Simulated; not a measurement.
# Rh2K2S4, a composed functional: a self-consistent calculation at fixed positions

Program: an electronic-structure code (development build), plane waves with its own PAW datasets. The cell is a known structure type with other elements put in, then strained and with its atoms displaced. It was generated, and needn't be a real material.

## Input

Lengths are in Å, energies in eV and positions fractional. Keys for the starting density, mixing and convergence are left out.

```yaml
crystal:
  lattice:
    - [3.632762, 5.746852, -0.053773]
    - [3.692979, -5.784592, 0.077241]
    - [2.181008, 0.046146, -5.102549]
  atoms:
    - { symbol: Rh, position: [0.99695, 0.006899, 0.761904] }
    - { symbol: Rh, position: [0.024172, 0.025918, 0.209565] }
    - { symbol: K, position: [0.33228, 0.631148, 0.76105] }
    - { symbol: K, position: [0.666491, 0.374903, 0.238974] }
    - { symbol: S, position: [0.316161, 0.094646, 0.890105] }
    - { symbol: S, position: [0.936525, 0.690611, 0.602424] }
    - { symbol: S, position: [0.69083, 0.888024, 0.093536] }
    - { symbol: S, position: [0.067379, 0.314527, 0.398011] }
kpoints:
  mp_grid: { grid: [2, 2, 2], shift: [0, 0, 0] }
magnetization:
  spin_polarized: false
scf:
  occupations: { method: fermi_dirac }
hamiltonian:
  pseudopotentials: { kind: paw }
  xc:
    exchange: pbe
    correlation: pbe
    exx: { coeff: 0.15, omega: 0.196 }
basis:
  ecutwfc: 420
```

## Result

The hybrid ran on the mesh above. Its free energy and density were then corrected to a 3×3×4 mesh, by adding the change that a PBE run showed between the two meshes.

- Free energy: -19498.2578 eV per cell, -2437.2822 eV per atom (its zero depends on the PAW datasets)
- Valence electrons: 76
- k-points at the start of the run: 8
- Spin: not polarised

Electrons near each atom are the smooth valence density's integral over a sphere (radii in Å: Rh 1.40, K 1.40, S 1.32). The spheres may overlap, only waves up to 11 Å⁻¹ are summed, and the values aren't ionic charges.

| Atom | Electrons |
|---|---|
| Rh 1 | 16.49 |
| Rh 2 | 16.45 |
| K 3 | 7.81 |
| K 4 | 7.81 |
| S 5 | 5.50 |
| S 6 | 5.19 |
| S 7 | 5.47 |
| S 8 | 5.26 |

Long-wave Fourier components of the smooth valence density, as its integral over the cell times exp(-iG·r), in electrons:

| h k l | d, Å | Re | Im |
|---|---|---|---|
| 0 1 0 | 5.869 | 23.2 | -2.33 |
| 1 0 0 | 5.775 | 27.2 | -1.99 |
| 1 -1 0 | 5.764 | 28.1 | 0.77 |
| 0 0 1 | 5.109 | 5.63 | 0.81 |
| 1 0 1 | 4.720 | 7.02 | 0.28 |
| 0 1 1 | 4.690 | -0.95 | 1.05 |
| 1 -1 1 | 3.867 | 1.68 | 0.08 |
| 1 -1 -1 | 3.781 | 8.91 | 0.38 |
| 1 1 1 | 3.515 | -3.13 | -0.29 |
| 1 1 0 | 3.372 | 23.6 | -4.09 |
| 1 -2 0 | 3.366 | 31.4 | 2.94 |
| 0 1 -1 | 3.348 | 19.6 | -1.22 |
| 2 -1 0 | 3.313 | 29.7 | 0.20 |
| 1 0 -1 | 3.302 | -12.4 | -0.50 |

This state isn't known to be the ground state.
